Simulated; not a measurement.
# SrF6B2Sn, a composed functional: a self-consistent calculation at fixed positions

Program: an electronic-structure code (development build), plane waves with its own PAW datasets. The cell is a known structure type with other elements put in, then strained and with its atoms displaced. It was generated, and needn't be a real material.

## Input

Lengths are in Å, energies in eV and positions fractional. Keys for the starting density, mixing and convergence are left out.

```yaml
crystal:
  lattice:
    - [2.612452, 4.438543, 0.064141]
    - [-2.708087, 4.493758, 0.043653]
    - [-2.653032, 1.586722, 5.664146]
  atoms:
    - { symbol: Sr, position: [0.011938, 0.981493, 0.010395] }
    - { symbol: F, position: [0.488625, 0.223836, 0.708051] }
    - { symbol: F, position: [0.314388, 0.757629, 0.72122] }
    - { symbol: F, position: [0.910513, 0.596999, 0.738654] }
    - { symbol: F, position: [0.545778, 0.774727, 0.265631] }
    - { symbol: F, position: [0.698987, 0.26199, 0.261013] }
    - { symbol: F, position: [0.081094, 0.413347, 0.256829] }
    - { symbol: B, position: [0.293299, 0.44426, 0.795358] }
    - { symbol: B, position: [0.734463, 0.524279, 0.208621] }
    - { symbol: Sn, position: [0.487289, 0.006121, 0.49943] }
kpoints:
  mp_grid: { grid: [4, 5, 3], shift: [0.5, 0.5, 0.5] }
magnetization:
  spin_polarized: false
scf:
  occupations: { method: fermi_dirac }
  lower_state_search: "off"
hamiltonian:
  pseudopotentials: { kind: paw }
  xc: { exchange: { slater: 0.61, pbe: 0.39 }, correlation: pbesol }
basis:
  ecutwfc: 420
```

## Result

- Free energy: -14443.9844 eV per cell, -1444.3984 eV per atom (its zero depends on the PAW datasets)
- Energy extrapolated to zero smearing: -14443.9525 eV per cell
- Valence electrons: 72
- k-points at the start of the run: 30
- Spin: not polarised

Electrons near each atom are the smooth valence density's integral over a sphere (radii in Å: Sr 1.40, F 0.96, B 1.15, Sn 1.40). The spheres may overlap, only waves up to 11 Å⁻¹ are summed, and the values aren't ionic charges.

| Atom | Electrons |
|---|---|
| Sr 1 | 8.00 |
| F 2 | 6.81 |
| F 3 | 6.79 |
| F 4 | 6.70 |
| F 5 | 6.81 |
| F 6 | 6.84 |
| F 7 | 6.77 |
| B 8 | 3.55 |
| B 9 | 4.65 |
| Sn 10 | 12.64 |

Long-wave Fourier components of the smooth valence density, as its integral over the cell times exp(-iG·r), in electrons:

| h k l | d, Å | Re | Im |
|---|---|---|---|
| 0 0 1 | 5.655 | -7.04 | -0.81 |
| 0 1 1 | 4.458 | -11.0 | 1.80 |
| 1 0 0 | 4.396 | -10.7 | 0.53 |
| 1 1 0 | 4.292 | -9.39 | -0.83 |
| 0 1 0 | 4.043 | 4.24 | 0.35 |
| 1 1 1 | 3.991 | 4.92 | 0.40 |
| 1 0 -1 | 3.962 | 7.37 | 1.96 |
| 0 1 2 | 3.131 | 22.9 | -1.01 |
| 1 0 1 | 3.126 | 23.5 | -0.38 |
| 1 1 -1 | 3.038 | 21.6 | -0.34 |
| 0 0 2 | 2.828 | -19.0 | -3.38 |
| 1 1 2 | 2.734 | 1.93 | -0.14 |
| 0 1 -1 | 2.726 | 1.20 | 0.21 |
| 1 0 -2 | 2.690 | 1.60 | -3.78 |

This state isn't known to be the ground state.
